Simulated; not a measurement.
# P2Fe2Se6S, a composed functional: a self-consistent calculation at fixed positions

Program: an electronic-structure code (development build), plane waves with its own PAW datasets. The cell is a crystal's, with a point defect. It was generated, and needn't be a real material.

## Input

Lengths are in Å, energies in eV and positions fractional. Keys for the starting density, mixing and convergence are left out.

```yaml
crystal:
  lattice:
    - [6.414766, 0.084542, -0.115689]
    - [-3.134168, 5.495105, 0.185429]
    - [-3.304853, 1.95872, 6.953733]
  atoms:
    - { symbol: P, position: [0.569712, 0.439226, 0.666615] }
    - { symbol: Fe, position: [0.830549, 0.174437, 0.492723] }
    - { symbol: Fe, position: [0.167315, 0.84326, 0.503202] }
    - { symbol: Se, position: [0.570114, 0.047642, 0.7543] }
    - { symbol: Se, position: [0.941653, 0.755862, 0.747268] }
    - { symbol: Se, position: [0.245877, 0.430229, 0.753796] }
    - { symbol: P, position: [0.448725, 0.56439, 0.338962] }
    - { symbol: Se, position: [0.402594, 0.934599, 0.237102] }
    - { symbol: Se, position: [0.082821, 0.251727, 0.250467] }
    - { symbol: Se, position: [0.755534, 0.58709, 0.242127] }
    - { symbol: S, position: [0.802598, 0.473055, 0.004051] }
kpoints:
  mp_grid: { grid: [4, 4, 3], shift: [0.5, 0.0, 0.0] }
magnetization:
  spin_polarized: false
scf:
  occupations: { method: gaussian, width: 0.0358 }
  lower_state_search: "off"
hamiltonian:
  pseudopotentials: { kind: paw }
  xc: { exchange: slater, correlation: none }
total_charge: -1
basis:
  ecutwfc: 420
```

## Result

- Free energy: -42726.0714 eV per cell, -3884.1883 eV per atom (its zero depends on the PAW datasets)
- Energy extrapolated to zero smearing: -42726.0652 eV per cell
- Valence electrons: 145
- k-points at the start of the run: 24
- Spin: not polarised

Electrons near each atom are the smooth valence density's integral over a sphere (radii in Å: P 1.39, Fe 1.40, Se 1.40, S 1.32). The spheres may overlap, only waves up to 11 Å⁻¹ are summed, and the values aren't ionic charges.

| Atom | Electrons |
|---|---|
| P 1 | 4.85 |
| Fe 2 | 15.20 |
| Fe 3 | 15.36 |
| Se 4 | 14.97 |
| Se 5 | 15.16 |
| Se 6 | 14.88 |
| P 7 | 4.88 |
| Se 8 | 14.97 |
| Se 9 | 15.04 |
| Se 10 | 15.02 |
| S 11 | 5.45 |

Long-wave Fourier components of the smooth valence density, as its integral over the cell times exp(-iG·r), in electrons:

| h k l | d, Å | Re | Im |
|---|---|---|---|
| 0 0 1 | 6.845 | -26.4 | -0.38 |
| 1 0 0 | 5.403 | 10.8 | 0.77 |
| 1 -1 -1 | 5.369 | 8.21 | -0.74 |
| 0 1 0 | 5.280 | 5.39 | 1.25 |
| 0 1 1 | 4.967 | -18.2 | 0.66 |
| 1 0 -1 | 4.944 | -11.4 | 4.29 |
| 1 -1 0 | 4.729 | -14.0 | -5.58 |
| 1 -1 -2 | 3.853 | -6.67 | -3.84 |
| 1 0 1 | 3.772 | -9.30 | 2.46 |
| 0 1 -1 | 3.679 | -9.85 | 0.02 |
| 0 0 2 | 3.422 | -44.2 | -1.63 |
| 0 1 2 | 3.373 | 11.8 | -3.69 |
| 1 0 -2 | 3.328 | 12.2 | 5.33 |
| 1 1 0 | 3.235 | -7.83 | -4.71 |

This state isn't known to be the ground state.
